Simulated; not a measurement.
# B6Eu, PBE: a self-consistent calculation at fixed positions

Program: an electronic-structure code (development build), plane waves with its own PAW datasets. The cell is a slab in vacuum. It was generated, and needn't be a real material.

## Input

Lengths are in Å, energies in eV and positions fractional. Keys for the starting density, mixing and convergence are left out.

```yaml
crystal:
  lattice:
    - [4.126851, 0.0, 0.0]
    - [-0.000265, -4.057964, 0.0]
    - [0.0, 0.0, 20.24731286]
  atoms:
    - { symbol: B, position: [0.499224, 0.241116, 0.48420429] }
    - { symbol: B, position: [0.168912, 0.497793, 0.47710047] }
    - { symbol: B, position: [0.457169, 0.795482, 0.48020279] }
    - { symbol: B, position: [0.841813, 0.50117, 0.47192756] }
    - { symbol: B, position: [0.518553, 0.50543, 0.4198088] }
    - { symbol: B, position: [0.474566, 0.500136, 0.53769605] }
    - { symbol: Eu, position: [0.956609, 0.011025, 0.58019121] }
kpoints:
  mp_grid: { grid: [4, 5, 1], shift: [0.5, 0.0, 0.0] }
magnetization:
  spin_polarized: false
scf:
  occupations: { method: cold, width: 0.0137 }
  lower_state_search: "off"
hamiltonian:
  pseudopotentials: { kind: paw }
  xc: pbe
efield:
  axis: 3
  dipole_correction: true
  amplitude: 0.253
basis:
  ecutwfc: 420
```

## Result

- Free energy: -9690.3099 eV per cell, -1384.3300 eV per atom (its zero depends on the PAW datasets)
- Energy extrapolated to zero smearing: -9690.3093 eV per cell
- Valence electrons: 35
- k-points at the start of the run: 10
- Spin: not polarised

Electrons near each atom are the smooth valence density's integral over a sphere (radii in Å: B 1.15, Eu 1.40). The spheres may overlap, only waves up to 11 Å⁻¹ are summed, and the values aren't ionic charges.

| Atom | Electrons |
|---|---|
| B 1 | 3.75 |
| B 2 | 3.91 |
| B 3 | 3.41 |
| B 4 | 3.62 |
| B 5 | 3.09 |
| B 6 | 3.41 |
| Eu 7 | 14.69 |

Long-wave Fourier components of the smooth valence density, as the integral over the cell of the density times exp(-iG·r), in electrons:

| h k l | d, Å | Re | Im |
|---|---|---|---|
| 0 0 1 | 20.247 | -31.8 | 5.64 |
| 0 0 2 | 10.124 | 23.4 | -9.27 |
| 0 0 3 | 6.749 | -12.6 | 9.79 |
| 0 0 4 | 5.062 | 2.55 | -7.31 |
| 1 0 0 | 4.127 | 5.69 | 2.51 |
| 0 1 0 | 4.058 | 4.66 | -0.86 |
| 0 0 5 | 4.050 | 4.51 | 2.85 |
| 1 0 1 | 4.044 | -5.94 | 3.84 |
| 1 0 -1 | 4.044 | -3.18 | -8.00 |
| 0 1 1 | 3.979 | -3.09 | 7.29 |
| 0 1 -1 | 3.979 | -4.01 | -5.75 |
| 1 0 2 | 3.821 | 3.90 | -9.11 |
| 1 0 -2 | 3.821 | -0.81 | 11.0 |
| 0 1 2 | 3.767 | -0.18 | -11.7 |

A later search on this cell and these settings reached a state 1.7 meV per atom lower, so the state above isn't the ground state. Spin polarisation was switched off, and a magnetic state may lie much lower.
